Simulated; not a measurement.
# Hf2Co4Sn2, PBE: a self-consistent calculation at fixed positions

Program: an electronic-structure code (development build), plane waves with its own PAW datasets. The cell is strained, with displaced atoms. It was generated, and needn't be a real material.

## Input

Lengths are in Å, energies in eV and positions fractional. Keys for the starting density, mixing and convergence are left out.

```yaml
crystal:
  lattice:
    - [-3.22362, 6.29606, 3.179111]
    - [3.091426, -0.055015, 3.156948]
    - [3.070995, 3.08901, -0.034584]
  atoms:
    - { symbol: Hf, position: [0.999139, 0.976622, 0.997507] }
    - { symbol: Hf, position: [0.496845, 0.481844, 0.99833] }
    - { symbol: Co, position: [0.116864, 0.385723, 0.260065], spin: 3.0 }
    - { symbol: Co, position: [0.621107, 0.875617, 0.228312], spin: 3.0 }
    - { symbol: Co, position: [0.372173, 0.126247, 0.738707], spin: 3.0 }
    - { symbol: Co, position: [0.874338, 0.618799, 0.772938], spin: 3.0 }
    - { symbol: Sn, position: [0.238578, 0.701821, 0.534238] }
    - { symbol: Sn, position: [0.739395, 0.24477, 0.489782] }
kpoints:
  mp_grid: { grid: [3, 5, 5], shift: [0.0, 0.0, 0.0] }
magnetization:
  spin_polarized: true
scf:
  occupations: { method: fermi_dirac }
hamiltonian:
  pseudopotentials: { kind: paw }
  xc: pbe
basis:
  ecutwfc: 420
```

## Result

- Free energy: -63998.4180 eV per cell, -7999.8023 eV per atom (its zero depends on the PAW datasets)
- Energy extrapolated to zero smearing: -63998.3727 eV per cell
- Valence electrons: 148
- k-points at the start of the run: 38
- Spin: collinear
- Total spin moment of the cell: about 3.8 μB

Electrons near each atom are the smooth valence density's integral over a sphere (radii in Å: Hf 1.40, Co 1.39, Sn 1.40). The spheres may overlap, only waves up to 11 Å⁻¹ are summed, and the values aren't ionic charges. The spin moments are the program's own, from other spheres that don't overlap.

| Atom | Electrons | Spin moment, μB |
|---|---|---|
| Hf 1 | 24.13 | -0.06 |
| Hf 2 | 24.10 | -0.06 |
| Co 3 | 16.87 | 1.03 |
| Co 4 | 16.81 | 1.05 |
| Co 5 | 16.84 | 1.04 |
| Co 6 | 16.84 | 1.01 |
| Sn 7 | 12.53 | 0.01 |
| Sn 8 | 12.49 | 0.01 |

Long-wave Fourier components of the smooth valence density, as the integral over the cell of the density times exp(-iG·r), in electrons:

| h k l | d, Å | Re | Im |
|---|---|---|---|
| 1 0 0 | 7.340 | 0.52 | -0.18 |
| 0 1 0 | 3.824 | -3.75 | 0.39 |
| 1 0 1 | 3.764 | 3.14 | 3.60 |
| 0 1 1 | 3.719 | 0.77 | 5.03 |
| 2 0 0 | 3.670 | 21.7 | -1.57 |
| 1 -1 0 | 3.653 | 17.8 | -2.84 |
| 0 0 1 | 3.620 | 22.2 | 1.90 |
| 1 1 1 | 3.567 | 18.3 | 2.90 |
| 1 1 0 | 3.179 | 0.19 | 8.45 |
| 2 0 1 | 3.131 | 1.22 | -0.08 |
| 1 -1 -1 | 3.113 | 1.01 | -6.86 |
| 2 -1 0 | 2.903 | 0.15 | -0.86 |
| 1 0 -1 | 2.897 | -2.51 | 3.18 |
| 2 1 1 | 2.863 | 0.24 | -3.24 |

This state isn't known to be the ground state.
